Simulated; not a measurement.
# Ge2Fe2Dy, PBE: a self-consistent calculation at fixed positions

Program: an electronic-structure code (development build), plane waves with its own PAW datasets. The cell is disordered. It was generated, and needn't be a real material.

## Input

Lengths are in Å, energies in eV and positions fractional. Keys for the starting density, mixing and convergence are left out.

```yaml
crystal:
  lattice:
    - [4.173549, -0.38114, -0.289821]
    - [0.124835, 4.380528, -0.661625]
    - [0.009341, -0.267509, 4.809749]
  atoms:
    - { symbol: Ge, position: [0.071341, 0.539969, 0.3063] }
    - { symbol: Ge, position: [0.062295, 0.48962, 0.780879] }
    - { symbol: Fe, position: [0.857423, 0.048149, 0.953923] }
    - { symbol: Fe, position: [0.570087, 0.578811, 0.052957] }
    - { symbol: Dy, position: [0.512637, 0.144755, 0.453882] }
kpoints:
  mp_grid: { grid: [4, 4, 4], shift: [0.0, 0.5, 0.5] }
magnetization:
  spin_polarized: false
scf:
  occupations: { method: fermi_dirac }
  lower_state_search: "off"
hamiltonian:
  pseudopotentials: { kind: paw }
  xc: pbe
basis:
  ecutwfc: 420
```

## Result

- Free energy: -28151.8690 eV per cell, -5630.3738 eV per atom (its zero depends on the PAW datasets)
- Energy extrapolated to zero smearing: -28151.4252 eV per cell
- Valence electrons: 80
- k-points at the start of the run: 32
- Spin: not polarised

Electrons near each atom are the smooth valence density's integral over a sphere (radii in Å: Ge 1.40, Fe 1.40, Dy 1.40). The spheres may overlap, only waves up to 11 Å⁻¹ are summed, and the values aren't ionic charges.

| Atom | Electrons |
|---|---|
| Ge 1 | 13.33 |
| Ge 2 | 13.40 |
| Fe 3 | 15.61 |
| Fe 4 | 15.88 |
| Dy 5 | 18.00 |

Long-wave Fourier components of the smooth valence density, as its integral over the cell times exp(-iG·r), in electrons:

| h k l | d, Å | Re | Im |
|---|---|---|---|
| 0 0 1 | 4.703 | 9.05 | -4.67 |
| 0 1 0 | 4.330 | -12.0 | -7.86 |
| 1 0 0 | 4.184 | 1.55 | 8.11 |
| 0 1 -1 | 3.577 | -8.72 | 7.93 |
| 1 0 -1 | 3.248 | 9.29 | 3.43 |
| 1 -1 0 | 3.112 | -11.3 | 8.29 |
| 1 0 1 | 3.017 | 6.90 | 22.7 |
| 1 1 0 | 2.915 | -7.04 | 16.8 |
| 0 1 1 | 2.899 | -2.14 | 13.7 |
| 1 1 -1 | 2.722 | 20.6 | -13.7 |
| 1 -1 1 | 2.716 | 15.5 | 18.8 |
| 1 -1 -1 | 2.490 | 28.4 | 17.2 |
| 0 0 2 | 2.352 | 10.3 | 13.5 |
| 1 1 1 | 2.289 | 19.6 | -11.2 |

This state isn't known to be the ground state.
